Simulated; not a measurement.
# Pt4Ti4As4, PBE: a self-consistent calculation at fixed positions

Program: an electronic-structure code (development build), plane waves with its own PAW datasets. The cell is a known structure type with other elements put in, then strained and with its atoms displaced. It was generated, and needn't be a real material.

## Input

Lengths are in Å, energies in eV and positions fractional. Keys for the starting density, mixing and convergence are left out.

```yaml
crystal:
  lattice:
    - [6.516239, 0.088408, 0.073652]
    - [0.053263, 3.8792, 0.102999]
    - [0.085908, 0.199412, 7.337009]
  atoms:
    - { symbol: Pt, position: [0.867286, 0.245424, 0.095303] }
    - { symbol: Pt, position: [0.631304, 0.743939, 0.578777] }
    - { symbol: Pt, position: [0.36214, 0.269643, 0.434357] }
    - { symbol: Pt, position: [0.15066, 0.763364, 0.932666] }
    - { symbol: Ti, position: [0.977763, 0.251594, 0.709255] }
    - { symbol: Ti, position: [0.528114, 0.742983, 0.192377] }
    - { symbol: Ti, position: [0.484295, 0.234001, 0.795527] }
    - { symbol: Ti, position: [0.039827, 0.773338, 0.327279] }
    - { symbol: As, position: [0.231149, 0.218314, 0.113724] }
    - { symbol: As, position: [0.27434, 0.767253, 0.62501] }
    - { symbol: As, position: [0.747698, 0.219626, 0.382622] }
    - { symbol: As, position: [0.751881, 0.76715, 0.889207] }
kpoints:
  mp_grid: { grid: [3, 5, 3], shift: [0.5, 0.5, 0.0] }
magnetization:
  spin_polarized: false
scf:
  occupations: { method: fermi_dirac }
  lower_state_search: "off"
hamiltonian:
  pseudopotentials: { kind: paw }
  xc: pbe
basis:
  ecutwfc: 420
```

## Result

- Free energy: -79521.0441 eV per cell, -6626.7537 eV per atom (its zero depends on the PAW datasets)
- Energy extrapolated to zero smearing: -79520.8775 eV per cell
- Valence electrons: 180
- k-points at the start of the run: 23
- Spin: not polarised

Electrons near each atom are the smooth valence density's integral over a sphere (radii in Å: Pt 1.40, Ti 1.40, As 1.40). The spheres may overlap, only waves up to 11 Å⁻¹ are summed, and the values aren't ionic charges.

| Atom | Electrons |
|---|---|
| Pt 1 | 17.47 |
| Pt 2 | 17.46 |
| Pt 3 | 17.36 |
| Pt 4 | 17.40 |
| Ti 5 | 10.85 |
| Ti 6 | 10.88 |
| Ti 7 | 11.02 |
| Ti 8 | 10.94 |
| As 9 | 14.76 |
| As 10 | 14.86 |
| As 11 | 14.81 |
| As 12 | 14.56 |

Long-wave Fourier components of the smooth valence density, as its integral over the cell times exp(-iG·r), in electrons:

| h k l | d, Å | Re | Im |
|---|---|---|---|
| 0 0 1 | 7.328 | -0.82 | 0.15 |
| 1 0 0 | 6.513 | -1.84 | -1.66 |
| 1 0 1 | 4.922 | 24.8 | -4.76 |
| 1 0 -1 | 4.816 | 21.7 | 4.13 |
| 0 1 0 | 3.874 | 8.08 | 0.30 |
| 0 0 2 | 3.664 | 7.82 | -1.91 |
| 0 1 1 | 3.503 | -18.5 | 0.19 |
| 1 1 0 | 3.369 | 4.33 | -4.56 |
| 0 1 -1 | 3.352 | 23.6 | 1.40 |
| 1 -1 0 | 3.292 | 1.19 | 3.96 |
| 2 0 0 | 3.257 | -20.0 | -1.67 |
| 1 0 2 | 3.224 | -10.1 | -0.73 |
| 1 0 -2 | 3.164 | 8.82 | -5.74 |
| 1 1 1 | 3.130 | -1.99 | -8.15 |

This state isn't known to be the ground state.
